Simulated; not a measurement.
# Cd2WO8, a composed functional: a self-consistent calculation at fixed positions

Program: an electronic-structure code (development build), plane waves with its own PAW datasets. The cell is a crystal's, with a point defect. It was generated, and needn't be a real material.

## Input

Lengths are in Å, energies in eV and positions fractional. Keys for the starting density, mixing and convergence are left out.

```yaml
crystal:
  lattice:
    - [-0.016596, 5.074446, 0.006853]
    - [5.028033, -0.016596, -0.010813]
    - [2.517423, 2.521506, -5.63729]
  atoms:
    - { symbol: Cd, position: [0.351432, 0.132625, 0.755314] }
    - { symbol: Cd, position: [0.640298, 0.872535, 0.256901] }
    - { symbol: W, position: [0.873951, 0.626291, 0.751942] }
    - { symbol: O, position: [0.930198, 0.251375, 0.932103] }
    - { symbol: O, position: [0.777045, 0.124317, 0.426741] }
    - { symbol: O, position: [0.627757, 0.797337, 0.941033] }
    - { symbol: O, position: [0.302017, 0.42661, 0.430451] }
    - { symbol: O, position: [0.082054, 0.733475, 0.057872] }
    - { symbol: O, position: [0.242824, 0.850259, 0.612074] }
    - { symbol: O, position: [0.345424, 0.18386, 0.088006] }
    - { symbol: O, position: [0.679124, 0.566893, 0.589893] }
kpoints:
  mp_grid: { grid: [4, 4, 3], shift: [0.5, 0.5, 0.0] }
magnetization:
  spin_polarized: false
scf:
  occupations: { method: cold, width: 0.0161 }
  lower_state_search: "off"
hamiltonian:
  pseudopotentials: { kind: paw }
  xc: { exchange: rpw86, correlation: none }
basis:
  ecutwfc: 420
```

## Result

- Free energy: -31309.2841 eV per cell, -2846.2986 eV per atom (its zero depends on the PAW datasets)
- Energy extrapolated to zero smearing: -31309.2842 eV per cell
- Valence electrons: 102
- k-points at the start of the run: 24
- Spin: not polarised

Electrons near each atom are the smooth valence density's integral over a sphere (radii in Å: Cd 1.40, W 1.40, O 0.95). The spheres may overlap, only waves up to 11 Å⁻¹ are summed, and the values aren't ionic charges.

| Atom | Electrons |
|---|---|
| Cd 1 | 18.78 |
| Cd 2 | 18.65 |
| W 3 | 13.13 |
| O 4 | 5.66 |
| O 5 | 5.29 |
| O 6 | 5.62 |
| O 7 | 5.30 |
| O 8 | 5.30 |
| O 9 | 5.67 |
| O 10 | 5.25 |
| O 11 | 5.72 |

Long-wave Fourier components of the smooth valence density, as its integral over the cell times exp(-iG·r), in electrons:

| h k l | d, Å | Re | Im |
|---|---|---|---|
| 0 0 1 | 5.635 | 1.17 | 12.1 |
| 1 0 0 | 4.632 | -13.3 | 5.34 |
| 1 0 1 | 4.622 | 19.7 | 5.90 |
| 0 1 1 | 4.599 | 15.0 | -7.68 |
| 0 1 0 | 4.585 | 15.8 | 7.22 |
| 1 -1 0 | 3.583 | 5.20 | -6.26 |
| 1 1 1 | 3.560 | 4.43 | -7.87 |
| 1 -1 -1 | 3.030 | -34.6 | -1.96 |
| 1 0 -1 | 3.023 | -7.85 | -6.67 |
| 1 -1 1 | 3.017 | 32.7 | -1.39 |
| 0 1 2 | 3.016 | -5.24 | -3.45 |
| 1 0 2 | 3.016 | 2.83 | -2.78 |
| 1 1 2 | 3.011 | 29.8 | -0.83 |
| 1 1 0 | 3.008 | -31.6 | -1.62 |

This state isn't known to be the ground state.
